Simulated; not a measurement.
# CdBaPb3, PBE: a self-consistent calculation at fixed positions

Program: an electronic-structure code (development build), plane waves with its own PAW datasets. The cell is a known structure type with other elements put in, at an estimated volume. It was generated, and needn't be a real material.

## Input

Lengths are in Å, energies in eV and positions fractional. Keys for the starting density, mixing and convergence are left out.

```yaml
crystal:
  lattice:
    - [5.26858, 0.0, 0.0]
    - [0.0, 5.26858, 0.0]
    - [0.0, 0.0, 5.26858]
  atoms:
    - { symbol: Cd, position: [0.0, 0.0, 0.0] }
    - { symbol: Ba, position: [0.5, 0.5, 0.5] }
    - { symbol: Pb, position: [0.5, 0.0, 0.0] }
    - { symbol: Pb, position: [0.0, 0.5, 0.0] }
    - { symbol: Pb, position: [0.0, 0.0, 0.5] }
kpoints:
  mp_grid: { grid: [4, 4, 4], shift: [0.0, 0.0, 0.0] }
magnetization:
  spin_polarized: false
scf:
  occupations: { method: gaussian, width: 0.048 }
  lower_state_search: "off"
hamiltonian:
  pseudopotentials: { kind: paw }
  xc: pbe
basis:
  ecutwfc: 420
```

## Result

- Free energy: -49921.4742 eV per cell, -9984.2948 eV per atom (its zero depends on the PAW datasets)
- Energy extrapolated to zero smearing: -49921.4705 eV per cell
- Valence electrons: 72
- k-points at the start of the run: 10
- Spin: not polarised

Electrons near each atom are the smooth valence density's integral over a sphere (radii in Å: Cd 1.40, Ba 1.40, Pb 1.40). The spheres may overlap, only waves up to 11 Å⁻¹ are summed, and the values aren't ionic charges.

| Atom | Electrons |
|---|---|
| Cd 1 | 19.26 |
| Ba 2 | 7.39 |
| Pb 3 | 12.17 |
| Pb 4 | 12.17 |
| Pb 5 | 12.17 |

Long-wave Fourier components of the smooth valence density, as its integral over the cell times exp(-iG·r), in electrons:

| h k l | d, Å | Re | Im |
|---|---|---|---|
| 0 0 1 | 5.269 | 21.7 | 0.00 |
| 0 1 0 | 5.269 | 21.7 | 0.00 |
| 1 0 0 | 5.269 | 21.7 | 0.00 |
| 0 1 1 | 3.725 | 10.8 | 0.00 |
| 0 1 -1 | 3.725 | 10.8 | 0.00 |
| 1 0 1 | 3.725 | 10.8 | 0.00 |
| 1 0 -1 | 3.725 | 10.8 | 0.00 |
| 1 1 0 | 3.725 | 10.8 | 0.00 |
| 1 -1 0 | 3.725 | 10.8 | 0.00 |
| 1 1 1 | 3.042 | -12.6 | 0.00 |
| 1 1 -1 | 3.042 | -12.6 | 0.00 |
| 1 -1 1 | 3.042 | -12.6 | 0.00 |
| 1 -1 -1 | 3.042 | -12.6 | 0.00 |
| 0 0 2 | 2.634 | 34.0 | 0.00 |

This state isn't known to be the ground state.
